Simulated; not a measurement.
# F2La2Te2, PBE0: a self-consistent calculation at fixed positions

Program: an electronic-structure code (development build), plane waves with its own PAW datasets. The cell is a known structure type with other elements put in, then strained and with its atoms displaced. It was generated, and needn't be a real material.

## Input

Lengths are in Å, energies in eV and positions fractional. Keys for the starting density, mixing and convergence are left out.

```yaml
crystal:
  lattice:
    - [4.218048, 0.034253, -0.046859]
    - [0.034253, 4.164653, 0.015649]
    - [-0.080843, 0.026999, 7.047044]
  atoms:
    - { symbol: F, position: [0.77964, 0.263295, 0.999956] }
    - { symbol: F, position: [0.24595, 0.731748, 0.019085] }
    - { symbol: La, position: [0.231234, 0.251887, 0.241334] }
    - { symbol: La, position: [0.749599, 0.731041, 0.769517] }
    - { symbol: Te, position: [0.275889, 0.285784, 0.6533] }
    - { symbol: Te, position: [0.757888, 0.750254, 0.34214] }
kpoints:
  mp_grid: { grid: [3, 3, 2], shift: [0, 0, 0] }
magnetization:
  spin_polarized: false
scf:
  occupations: { method: fermi_dirac }
hamiltonian:
  pseudopotentials: { kind: paw }
  xc: pbe0
basis:
  ecutwfc: 420
```

## Result

The hybrid ran on the mesh above. Its free energy and density were then corrected to a 4×4×3 mesh, by adding the change that a PBE run showed between the two meshes.

- Free energy: -28100.1211 eV per cell, -4683.3535 eV per atom (its zero depends on the PAW datasets)
- Valence electrons: 68
- k-points at the start of the run: 10
- Spin: not polarised

Electrons near each atom are the smooth valence density's integral over a sphere (radii in Å: F 0.96, La 1.40, Te 1.40). The spheres may overlap, only waves up to 11 Å⁻¹ are summed, and the values aren't ionic charges.

| Atom | Electrons |
|---|---|
| F 1 | 6.74 |
| F 2 | 6.74 |
| La 3 | 8.23 |
| La 4 | 8.20 |
| Te 5 | 14.49 |
| Te 6 | 14.47 |

Long-wave Fourier components of the smooth valence density, as its integral over the cell times exp(-iG·r), in electrons:

| h k l | d, Å | Re | Im |
|---|---|---|---|
| 0 0 1 | 7.046 | -1.14 | -1.11 |
| 1 0 0 | 4.217 | 0.69 | 0.07 |
| 0 1 0 | 4.164 | -4.71 | 0.23 |
| 1 0 -1 | 3.655 | -4.93 | 3.08 |
| 0 1 1 | 3.597 | 8.43 | -2.12 |
| 1 0 1 | 3.583 | 8.99 | -2.10 |
| 0 1 -1 | 3.572 | -8.19 | 2.87 |
| 0 0 2 | 3.523 | -6.37 | -0.95 |
| 1 1 0 | 2.988 | -15.2 | 2.47 |
| 1 -1 0 | 2.939 | 15.3 | 1.23 |
| 1 1 -1 | 2.761 | 21.3 | -2.99 |
| 1 1 1 | 2.740 | 16.8 | -2.80 |
| 1 0 -2 | 2.734 | 19.4 | -2.02 |
| 1 -1 -1 | 2.733 | -19.6 | 0.44 |

This state isn't known to be the ground state.
